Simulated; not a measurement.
# PdCs2I6, a composed functional: a self-consistent calculation at fixed positions

Program: an electronic-structure code (development build), plane waves with its own PAW datasets. The cell matches entry 4300058 of the Crystallography Open Database, at 1.039 times its volume per atom.

## Input

Lengths are in Å, energies in eV and positions fractional. Keys for the starting density, mixing and convergence are left out.

```yaml
crystal:
  lattice:
    - [-4.5506557, 4.5506557, 4.67876473]
    - [4.5506557, -4.5506557, 4.67876473]
    - [4.5506557, 4.5506557, -4.67876473]
  atoms:
    - { symbol: Pd, position: [0.0, 0.0, 0.0] }
    - { symbol: Cs, position: [0.75, 0.25, 0.5] }
    - { symbol: Cs, position: [0.25, 0.75, 0.5] }
    - { symbol: I, position: [0.79379, 0.79379, 0.58758] }
    - { symbol: I, position: [0.79379, 0.20621, 0.0] }
    - { symbol: I, position: [0.20621, 0.20621, 0.41242] }
    - { symbol: I, position: [0.20621, 0.79379, 0.0] }
    - { symbol: I, position: [0.65006, 0.65006, 0.0] }
    - { symbol: I, position: [0.34994, 0.34994, 0.0] }
kpoints:
  mp_grid: { grid: [3, 3, 3], shift: [0.5, 0.5, 0.5] }
magnetization:
  spin_polarized: false
scf:
  occupations: { method: fermi_dirac }
  lower_state_search: "off"
hamiltonian:
  pseudopotentials: { kind: paw }
  xc: { exchange: rpbe, correlation: lyp }
basis:
  ecutwfc: 420
```

## Result

- Free energy: -63443.7912 eV per cell, -7049.3101 eV per atom (its zero depends on the PAW datasets)
- Energy extrapolated to zero smearing: -63443.7861 eV per cell
- Valence electrons: 138
- k-points at the start of the run: 6
- Spin: not polarised

Electrons near each atom are the smooth valence density's integral over a sphere (radii in Å: Pd 1.40, Cs 1.40, I 1.40). The spheres may overlap, only waves up to 11 Å⁻¹ are summed, and the values aren't ionic charges.

| Atom | Electrons |
|---|---|
| Pd 1 | 17.23 |
| Cs 2 | 6.68 |
| Cs 3 | 6.68 |
| I 4 | 15.12 |
| I 5 | 15.12 |
| I 6 | 15.12 |
| I 7 | 15.12 |
| I 8 | 15.02 |
| I 9 | 15.02 |

Long-wave Fourier components of the smooth valence density, as its integral over the cell times exp(-iG·r), in electrons:

| h k l | d, Å | Re | Im |
|---|---|---|---|
| 0 1 0 | 6.524 | 15.0 | 0.00 |
| 0 1 -1 | 6.524 | 15.0 | 0.00 |
| 1 0 0 | 6.524 | 15.0 | 0.00 |
| 1 0 -1 | 6.524 | 15.0 | 0.00 |
| 0 0 1 | 6.436 | 36.9 | 0.00 |
| 1 -1 0 | 6.436 | 36.9 | 0.00 |
| 1 1 -1 | 4.679 | 49.3 | 0.00 |
| 1 -1 1 | 4.551 | 6.15 | 0.00 |
| 1 -1 -1 | 4.551 | 6.15 | 0.00 |
| 0 2 -1 | 3.784 | 18.2 | 0.00 |
| 1 1 0 | 3.784 | 18.2 | 0.00 |
| 1 1 -2 | 3.784 | 18.2 | 0.00 |
| 2 0 -1 | 3.784 | 18.2 | 0.00 |
| 0 1 1 | 3.732 | -11.7 | 0.00 |

This state isn't known to be the ground state.
